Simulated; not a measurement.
# Fe2BaTeP, PBE: a self-consistent calculation at fixed positions

Program: an electronic-structure code (development build), plane waves with its own PAW datasets. The cell is a crystal's, with a point defect. It was generated, and needn't be a real material.

## Input

Lengths are in Å, energies in eV and positions fractional. Keys for the starting density, mixing and convergence are left out.

```yaml
crystal:
  lattice:
    - [-0.042476, 4.018637, 0.025217]
    - [3.976162, -0.042476, 0.002259]
    - [1.963183, 1.947228, -6.505268]
  atoms:
    - { symbol: Fe, position: [0.704309, 0.233208, 0.510958] }
    - { symbol: Fe, position: [0.262688, 0.724039, 0.492175] }
    - { symbol: Ba, position: [0.979844, 0.019465, 0.989194] }
    - { symbol: Te, position: [0.302817, 0.326594, 0.296028] }
    - { symbol: P, position: [0.661129, 0.671209, 0.680127] }
kpoints:
  mp_grid: { grid: [5, 5, 3], shift: [0.5, 0.0, 0.0] }
magnetization:
  spin_polarized: false
scf:
  occupations: { method: fermi_dirac }
  lower_state_search: "off"
hamiltonian:
  pseudopotentials: { kind: paw }
  xc: pbe
basis:
  ecutwfc: 420
```

## Result

- Free energy: -22648.4660 eV per cell, -4529.6932 eV per atom (its zero depends on the PAW datasets)
- Energy extrapolated to zero smearing: -22648.4006 eV per cell
- Valence electrons: 63
- k-points at the start of the run: 38
- Spin: not polarised

Electrons near each atom are the smooth valence density's integral over a sphere (radii in Å: Fe 1.40, Ba 1.40, Te 1.40, P 1.39). The spheres may overlap, only waves up to 11 Å⁻¹ are summed, and the values aren't ionic charges.

| Atom | Electrons |
|---|---|
| Fe 1 | 16.09 |
| Fe 2 | 16.10 |
| Ba 3 | 7.40 |
| Te 4 | 14.53 |
| P 5 | 4.79 |

Long-wave Fourier components of the smooth valence density, as its integral over the cell times exp(-iG·r), in electrons:

| h k l | d, Å | Re | Im |
|---|---|---|---|
| 0 0 1 | 6.519 | -27.7 | -8.93 |
| 1 0 0 | 3.853 | -4.93 | -8.22 |
| 1 0 1 | 3.826 | -2.60 | 5.52 |
| 0 1 0 | 3.804 | -2.36 | -8.26 |
| 0 1 1 | 3.801 | -2.53 | 5.63 |
| 0 0 2 | 3.259 | 17.8 | 3.96 |
| 1 0 -1 | 2.969 | 19.8 | 0.62 |
| 0 1 -1 | 2.935 | 13.2 | -2.39 |
| 1 0 2 | 2.932 | 10.5 | 6.11 |
| 0 1 2 | 2.931 | 9.51 | 3.81 |
| 1 -1 0 | 2.856 | -8.27 | 2.91 |
| 1 1 1 | 2.796 | -8.97 | -0.88 |
| 1 -1 -1 | 2.624 | 18.9 | 6.33 |
| 1 -1 1 | 2.609 | 21.5 | -7.12 |

This state isn't known to be the ground state.
